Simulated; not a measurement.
# MnF3K, HSE06: a self-consistent calculation at fixed positions

Program: an electronic-structure code (development build), plane waves with its own PAW datasets. The cell is a known structure type with other elements put in, at an estimated volume. It was generated, and needn't be a real material.

## Input

Lengths are in Å, energies in eV and positions fractional. Keys for the starting density, mixing and convergence are left out.

```yaml
crystal:
  lattice:
    - [4.108375, 0.0, 0.0]
    - [0.0, 4.108375, 0.0]
    - [0.0, 0.0, 4.108375]
  atoms:
    - { symbol: Mn, position: [0.5, 0.5, 0.5], spin: 4.5 }
    - { symbol: F, position: [0.5, 0.5, 0.0] }
    - { symbol: F, position: [0.0, 0.5, 0.5] }
    - { symbol: F, position: [0.5, 0.0, 0.5] }
    - { symbol: K, position: [0.0, 0.0, 0.0] }
kpoints:
  mp_grid: { grid: [3, 3, 3], shift: [0, 0, 0] }
magnetization:
  spin_polarized: true
scf:
  occupations: { method: fermi_dirac }
hamiltonian:
  pseudopotentials: { kind: paw }
  xc: hse06
basis:
  ecutwfc: 420
```

## Result

The hybrid ran on the mesh above. Its free energy and density were then corrected to a 5×5×5 mesh, by adding the change that a PBE run showed between the two meshes.

- Free energy: -7867.0433 eV per cell, -1573.4087 eV per atom (its zero depends on the PAW datasets)
- Valence electrons: 45
- k-points at the start of the run: 4
- Spin: collinear
- Total spin moment of the cell: about 5.0 μB

Electrons near each atom are the smooth valence density's integral over a sphere (radii in Å: Mn 1.40, F 0.96, K 1.40). The spheres may overlap, only waves up to 11 Å⁻¹ are summed, and the values aren't ionic charges. The spin moments are the program's own, from other spheres that don't overlap.

| Atom | Electrons | Spin moment, μB |
|---|---|---|
| Mn 1 | 14.40 | 4.21 |
| F 2 | 6.78 | 0.07 |
| F 3 | 6.78 | 0.07 |
| F 4 | 6.78 | 0.07 |
| K 5 | 7.82 | 0.00 |

Long-wave Fourier components of the smooth valence density, as its integral over the cell times exp(-iG·r), in electrons:

| h k l | d, Å | Re | Im |
|---|---|---|---|
| 0 0 1 | 4.108 | -11.8 | 0.00 |
| 0 1 0 | 4.108 | -11.8 | 0.00 |
| 1 0 0 | 4.108 | -11.8 | 0.00 |
| 0 1 1 | 2.905 | 9.60 | 0.00 |
| 0 1 -1 | 2.905 | 9.60 | 0.00 |
| 1 0 1 | 2.905 | 9.60 | 0.00 |
| 1 0 -1 | 2.905 | 9.60 | 0.00 |
| 1 1 0 | 2.905 | 9.60 | 0.00 |
| 1 -1 0 | 2.905 | 9.60 | 0.00 |
| 1 1 1 | 2.372 | 9.22 | 0.00 |
| 1 1 -1 | 2.372 | 9.22 | 0.00 |
| 1 -1 1 | 2.372 | 9.22 | 0.00 |
| 1 -1 -1 | 2.372 | 9.22 | 0.00 |
| 0 0 2 | 2.054 | 23.4 | 0.00 |

This state isn't known to be the ground state.
